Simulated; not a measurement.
# C3SbO6, BLYP: a self-consistent calculation at fixed positions

Program: an electronic-structure code (development build), plane waves with its own PAW datasets. The cell is a known structure type with other elements put in, at an estimated volume. It was generated, and needn't be a real material.

## Input

Lengths are in Å, energies in eV and positions fractional. Keys for the starting density, mixing and convergence are left out.

```yaml
crystal:
  lattice:
    - [3.548695, 2.489971, 0.0]
    - [3.548695, -2.489971, 0.0]
    - [1.747737, 0.0, -6.251258]
  atoms:
    - { symbol: C, position: [0.709, 0.291, 0.5] }
    - { symbol: C, position: [0.308, 0.196, 0.306] }
    - { symbol: C, position: [0.804, 0.692, 0.694] }
    - { symbol: Sb, position: [0.0, 0.0, 0.0] }
    - { symbol: O, position: [0.395, 0.313, 0.451] }
    - { symbol: O, position: [0.687, 0.605, 0.549] }
    - { symbol: O, position: [0.498, 0.086, 0.124] }
    - { symbol: O, position: [0.914, 0.502, 0.876] }
    - { symbol: O, position: [0.793, 0.023, 0.684] }
    - { symbol: O, position: [0.977, 0.207, 0.316] }
kpoints:
  mp_grid: { grid: [5, 5, 3], shift: [0.0, 0.0, 0.5] }
magnetization:
  spin_polarized: false
scf:
  occupations: { method: fermi_dirac, width: 0.0207 }
  lower_state_search: "off"
hamiltonian:
  pseudopotentials: { kind: paw }
  xc: blyp
basis:
  ecutwfc: 420
```

## Result

- Free energy: -10658.0278 eV per cell, -1065.8028 eV per atom (its zero depends on the PAW datasets)
- Energy extrapolated to zero smearing: -10658.0243 eV per cell
- Valence electrons: 63
- k-points at the start of the run: 24
- Spin: not polarised

Electrons near each atom are the smooth valence density's integral over a sphere (radii in Å: C 1.06, Sb 1.40, O 0.95). The spheres may overlap, only waves up to 11 Å⁻¹ are summed, and the values aren't ionic charges.

| Atom | Electrons |
|---|---|
| C 1 | 4.82 |
| C 2 | 5.18 |
| C 3 | 5.18 |
| Sb 4 | 13.07 |
| O 5 | 6.03 |
| O 6 | 6.03 |
| O 7 | 5.88 |
| O 8 | 5.88 |
| O 9 | 5.94 |
| O 10 | 5.94 |

Long-wave Fourier components of the smooth valence density, as its integral over the cell times exp(-iG·r), in electrons:

| h k l | d, Å | Re | Im |
|---|---|---|---|
| 0 0 1 | 6.251 | 0.16 | 0.00 |
| 0 1 0 | 4.025 | 9.63 | -12.0 |
| 1 0 0 | 4.025 | 9.63 | 12.0 |
| 0 1 1 | 3.659 | 1.17 | -1.22 |
| 1 0 1 | 3.659 | 1.17 | 1.22 |
| 1 1 0 | 3.418 | 0.29 | 0.00 |
| 1 1 1 | 3.410 | 2.41 | 0.00 |
| 0 1 -1 | 3.164 | 22.9 | 8.64 |
| 1 0 -1 | 3.164 | 22.9 | -8.64 |
| 0 0 2 | 3.126 | 9.15 | 0.00 |
| 1 1 -1 | 2.708 | 4.63 | 0.00 |
| 1 1 2 | 2.696 | 13.7 | 0.00 |
| 0 1 2 | 2.683 | 6.31 | -7.59 |
| 1 0 2 | 2.683 | 6.31 | 7.59 |

This state isn't known to be the ground state.
